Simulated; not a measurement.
# In4, PBE: a self-consistent calculation at fixed positions

Program: an electronic-structure code (development build), plane waves with its own PAW datasets. The cell is a known structure type with other elements put in, then strained and with its atoms displaced. It was generated, and needn't be a real material.

## Input

Lengths are in Å, energies in eV and positions fractional. Keys for the starting density, mixing and convergence are left out.

```yaml
crystal:
  lattice:
    - [4.541382, 0.010969, -0.052955]
    - [0.010969, 4.523583, -0.025623]
    - [-0.052955, -0.025623, 4.585499]
  atoms:
    - { symbol: In, position: [0.027846, 0.556738, 0.483833] }
    - { symbol: In, position: [0.512234, 0.969318, 0.451207] }
    - { symbol: In, position: [0.497622, 0.496751, 0.9676] }
    - { symbol: In, position: [0.010267, 0.990844, 0.999096] }
kpoints:
  mp_grid: { grid: [4, 4, 4], shift: [0.5, 0.0, 0.5] }
magnetization:
  spin_polarized: false
scf:
  occupations: { method: fermi_dirac }
  lower_state_search: "off"
hamiltonian:
  pseudopotentials: { kind: paw }
  xc: pbe
basis:
  ecutwfc: 420
```

## Result

- Free energy: -22390.7152 eV per cell, -5597.6788 eV per atom (its zero depends on the PAW datasets)
- Energy extrapolated to zero smearing: -22390.6732 eV per cell
- Valence electrons: 52
- k-points at the start of the run: 32
- Spin: not polarised

Electrons near each atom are the smooth valence density's integral over a sphere (radii in Å: In 1.40). The spheres may overlap, only waves up to 11 Å⁻¹ are summed, and the values aren't ionic charges.

| Atom | Electrons |
|---|---|
| In 1 | 11.50 |
| In 2 | 11.50 |
| In 3 | 11.47 |
| In 4 | 11.48 |

Long-wave Fourier components of the smooth valence density, as its integral over the cell times exp(-iG·r), in electrons:

| h k l | d, Å | Re | Im |
|---|---|---|---|
| 0 0 1 | 4.584 | 0.30 | -1.94 |
| 1 0 0 | 4.540 | -0.14 | -1.75 |
| 0 1 0 | 4.523 | 0.42 | 5.70 |
| 1 0 -1 | 3.264 | -0.16 | 0.13 |
| 0 1 -1 | 3.238 | -0.66 | -0.76 |
| 1 1 0 | 3.212 | 1.16 | 3.35 |
| 0 1 1 | 3.202 | 0.90 | -7.09 |
| 1 -1 0 | 3.197 | 0.36 | -0.33 |
| 1 0 1 | 3.189 | -0.01 | 0.20 |
| 1 1 -1 | 2.661 | 25.4 | -6.46 |
| 1 -1 -1 | 2.633 | 25.3 | -5.32 |
| 1 -1 1 | 2.612 | 25.9 | 2.61 |
| 1 1 1 | 2.601 | 24.9 | 1.50 |
| 0 0 2 | 2.292 | 21.1 | 6.72 |

This state isn't known to be the ground state.
